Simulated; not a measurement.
# Tb6Os2, r2SCAN: a self-consistent calculation at fixed positions

Program: an electronic-structure code (development build), plane waves with its own PAW datasets. The cell is a known structure type with other elements put in, at an estimated volume. It was generated, and needn't be a real material.

## Input

Lengths are in Å, energies in eV and positions fractional. Keys for the starting density, mixing and convergence are left out.

```yaml
crystal:
  lattice:
    - [5.999695, 0.0, 0.0]
    - [0.0, 5.999695, 0.0]
    - [0.0, 0.0, 5.999695]
  atoms:
    - { symbol: Tb, position: [0.25, 0.0, 0.5] }
    - { symbol: Tb, position: [0.5, 0.75, 0.0] }
    - { symbol: Tb, position: [0.75, 0.0, 0.5] }
    - { symbol: Tb, position: [0.5, 0.25, 0.0] }
    - { symbol: Tb, position: [0.0, 0.5, 0.75] }
    - { symbol: Tb, position: [0.0, 0.5, 0.25] }
    - { symbol: Os, position: [0.0, 0.0, 0.0] }
    - { symbol: Os, position: [0.5, 0.5, 0.5] }
kpoints:
  mp_grid: { grid: [3, 3, 3], shift: [0.0, 0.0, 0.0] }
magnetization:
  spin_polarized: false
scf:
  occupations: { method: fermi_dirac }
  lower_state_search: standard
hamiltonian:
  pseudopotentials: { kind: paw }
  xc: r2scan
basis:
  ecutwfc: 500
```

## Result

- Free energy: -82500.8907 eV per cell, -10312.6113 eV per atom (its zero depends on the PAW datasets)
- Energy extrapolated to zero smearing: -82500.4868 eV per cell
- Valence electrons: 146
- k-points at the start of the run: 14 (the crystal's symmetry wasn't imposed)
- Spin: not polarised

Electrons near each atom are the smooth valence density's integral over a sphere (radii in Å: Tb 1.40, Os 1.40). The spheres may overlap, only waves up to 11 Å⁻¹ are summed, and the values aren't ionic charges.

| Atom | Electrons |
|---|---|
| Tb 1 | 16.87 |
| Tb 2 | 16.87 |
| Tb 3 | 16.87 |
| Tb 4 | 16.87 |
| Tb 5 | 16.87 |
| Tb 6 | 16.87 |
| Os 7 | 14.52 |
| Os 8 | 14.52 |

Long-wave Fourier components of the smooth valence density, as the integral over the cell of the density times exp(-iG·r), in electrons:

| h k l | d, Å | Re | Im |
|---|---|---|---|
| 0 1 1 | 4.242 | -4.59 | 0.00 |
| 0 1 -1 | 4.242 | -4.59 | 0.00 |
| 1 0 1 | 4.242 | -4.59 | 0.00 |
| 1 0 -1 | 4.242 | -4.59 | 0.00 |
| 1 1 0 | 4.242 | -4.59 | 0.00 |
| 1 -1 0 | 4.242 | -4.59 | 0.00 |
| 0 0 2 | 3.000 | 41.3 | 0.00 |
| 0 2 0 | 3.000 | 41.3 | 0.00 |
| 2 0 0 | 3.000 | 41.3 | 0.00 |
| 0 1 2 | 2.683 | 42.3 | 0.00 |
| 0 1 -2 | 2.683 | 42.3 | 0.00 |
| 0 2 1 | 2.683 | -42.3 | 0.00 |
| 0 2 -1 | 2.683 | -42.3 | 0.00 |
| 1 0 2 | 2.683 | -42.3 | 0.00 |

This state isn't known to be the ground state. Spin polarisation was switched off, and a magnetic state may lie much lower.
